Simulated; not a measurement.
# Tl4Ca2O7W, a composed functional: a self-consistent calculation at fixed positions

Program: an electronic-structure code (development build), plane waves with its own PAW datasets. The cell is a crystal's, with a point defect. It was generated, and needn't be a real material.

## Input

Lengths are in Å, energies in eV and positions fractional. Keys for the starting density, mixing and convergence are left out.

```yaml
crystal:
  lattice:
    - [3.442633, -0.054957, 0.006682]
    - [1.812391, -5.790729, -0.023834]
    - [-0.021056, -0.051673, -10.833897]
  atoms:
    - { symbol: Tl, position: [0.397442, 0.297438, 0.930118] }
    - { symbol: Tl, position: [0.648646, 0.750537, 0.424215] }
    - { symbol: Tl, position: [0.633678, 0.734239, 0.084659] }
    - { symbol: Tl, position: [0.395951, 0.266916, 0.575651] }
    - { symbol: Ca, position: [0.079791, 0.781425, 0.750412] }
    - { symbol: Ca, position: [0.86593, 0.231407, 0.244072] }
    - { symbol: O, position: [0.290806, 0.436694, 0.3779] }
    - { symbol: O, position: [0.703561, 0.548583, 0.869131] }
    - { symbol: O, position: [0.676881, 0.586069, 0.630922] }
    - { symbol: O, position: [0.269738, 0.452066, 0.130029] }
    - { symbol: O, position: [0.957799, 0.001571, 0.999861] }
    - { symbol: W, position: [0.011326, 0.993887, 0.507204] }
    - { symbol: O, position: [0.496543, 0.069751, 0.748038] }
    - { symbol: O, position: [0.512045, 0.941376, 0.26836] }
kpoints:
  mp_grid: { grid: [6, 3, 2], shift: [0.5, 0.0, 0.0] }
magnetization:
  spin_polarized: false
scf:
  occupations: { method: fermi_dirac }
  lower_state_search: "off"
hamiltonian:
  pseudopotentials: { kind: paw }
  xc: { exchange: r2scan, correlation: pbesol }
total_charge: -1
basis:
  ecutwfc: 500
```

## Result

- Free energy: -63919.3391 eV per cell, -4565.6671 eV per atom (its zero depends on the PAW datasets)
- Energy extrapolated to zero smearing: -63919.2413 eV per cell
- Valence electrons: 129
- k-points at the start of the run: 18
- Spin: not polarised

Electrons near each atom are the smooth valence density's integral over a sphere (radii in Å: Tl 1.40, Ca 1.40, O 0.95, W 1.40). The spheres may overlap, only waves up to 11 Å⁻¹ are summed, and the values aren't ionic charges.

| Atom | Electrons |
|---|---|
| Tl 1 | 11.20 |
| Tl 2 | 11.86 |
| Tl 3 | 11.15 |
| Tl 4 | 11.68 |
| Ca 5 | 8.62 |
| Ca 6 | 8.51 |
| O 7 | 5.59 |
| O 8 | 5.60 |
| O 9 | 5.58 |
| O 10 | 5.62 |
| O 11 | 5.56 |
| W 12 | 13.03 |
| O 13 | 5.65 |
| O 14 | 5.71 |

Long-wave Fourier components of the smooth valence density, as its integral over the cell times exp(-iG·r), in electrons:

| h k l | d, Å | Re | Im |
|---|---|---|---|
| 0 0 1 | 10.834 | -8.10 | -0.08 |
| 0 1 0 | 5.761 | 4.19 | 1.13 |
| 0 0 2 | 5.417 | 12.6 | -1.45 |
| 0 1 1 | 5.107 | -7.73 | -1.59 |
| 0 1 -1 | 5.066 | -10.2 | -1.25 |
| 0 1 2 | 3.965 | 1.90 | -1.31 |
| 0 1 -2 | 3.928 | 0.92 | 0.06 |
| 0 0 3 | 3.611 | -3.80 | -0.11 |
| 1 1 0 | 3.326 | -7.04 | 6.12 |
| 1 0 0 | 3.269 | -14.3 | 4.56 |
| 1 1 -1 | 3.181 | 7.69 | -1.54 |
| 1 1 1 | 3.179 | -8.33 | 3.74 |
| 1 0 -1 | 3.135 | -5.87 | 1.94 |
| 1 0 1 | 3.124 | 1.81 | 1.23 |

This state isn't known to be the ground state.
